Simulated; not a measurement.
# Co2N2, PBE: a self-consistent calculation at fixed positions

Program: an electronic-structure code (development build), plane waves with its own PAW datasets. The cell is a known structure type with other elements put in, at an estimated volume. It was generated, and needn't be a real material.

## Input

Lengths are in Å, energies in eV and positions fractional. Keys for the starting density, mixing and convergence are left out.

```yaml
crystal:
  lattice:
    - [0.0, 2.025127, 2.025127]
    - [2.025127, 0.0, 2.025127]
    - [4.050254, 4.050254, 0.0]
  atoms:
    - { symbol: Co, position: [0.5, 0.5, 0.25], spin: 1.81, spin_axis: [0.0, 0.0, 1.0] }
    - { symbol: "N", position: [0.0, 0.0, 0.0] }
    - { symbol: Co, position: [0.5, 0.5, 0.75], spin: 1.81, spin_axis: [0.86603, 0.0, -0.5] }
    - { symbol: "N", position: [0.0, 0.0, 0.5] }
kpoints:
  mp_grid: { grid: [8, 8, 4], shift: [0.0, 0.0, 0.5] }
magnetization:
  noncollinear: true
  spin_orbit: false
scf:
  occupations: { method: gaussian, width: 0.1663 }
hamiltonian:
  pseudopotentials: { kind: paw }
  xc: pbe
basis:
  ecutwfc: 420
```

## Result

The moments were held by a constraint that the input above leaves out: spin_locking {"lock_directions": true}.

- Free energy: -11018.3095 eV per cell, -2754.5774 eV per atom (its zero depends on the PAW datasets)
- Energy extrapolated to zero smearing: -11018.2713 eV per cell
- Valence electrons: 44
- k-points at the start of the run: 30
- Spin: spinor wavefunctions, with every site's spin moment under 0.01 μB

Electrons near each atom are the smooth valence density's integral over a sphere (radii in Å: Co 1.39, N 1.02). The spheres may overlap, only waves up to 11 Å⁻¹ are summed, and the values aren't ionic charges.

| Atom | Electrons |
|---|---|
| Co 1 | 17.27 |
| N 2 | 4.89 |
| Co 3 | 17.27 |
| N 4 | 4.89 |

Long-wave Fourier components of the smooth valence density, as its integral over the cell times exp(-iG·r), in electrons:

| h k l | d, Å | Re | Im |
|---|---|---|---|
| 0 0 2 | 2.338 | -16.4 | 0.00 |
| 0 1 0 | 2.338 | -16.4 | 0.00 |
| 1 0 0 | 2.338 | -16.4 | 0.00 |
| 1 1 2 | 2.338 | -16.4 | 0.00 |
| 0 1 2 | 2.025 | 23.5 | 0.00 |
| 1 0 2 | 2.025 | 23.5 | 0.00 |
| 1 1 0 | 2.025 | 23.5 | 0.00 |
| 0 1 -2 | 1.432 | 15.1 | 0.00 |
| 1 0 -2 | 1.432 | 15.1 | 0.00 |
| 1 1 4 | 1.432 | 15.1 | 0.00 |
| 1 -1 0 | 1.432 | 15.1 | 0.00 |
| 1 2 2 | 1.432 | 15.1 | 0.00 |
| 2 1 2 | 1.432 | 15.1 | 0.00 |
| 0 1 4 | 1.221 | -9.46 | 0.00 |
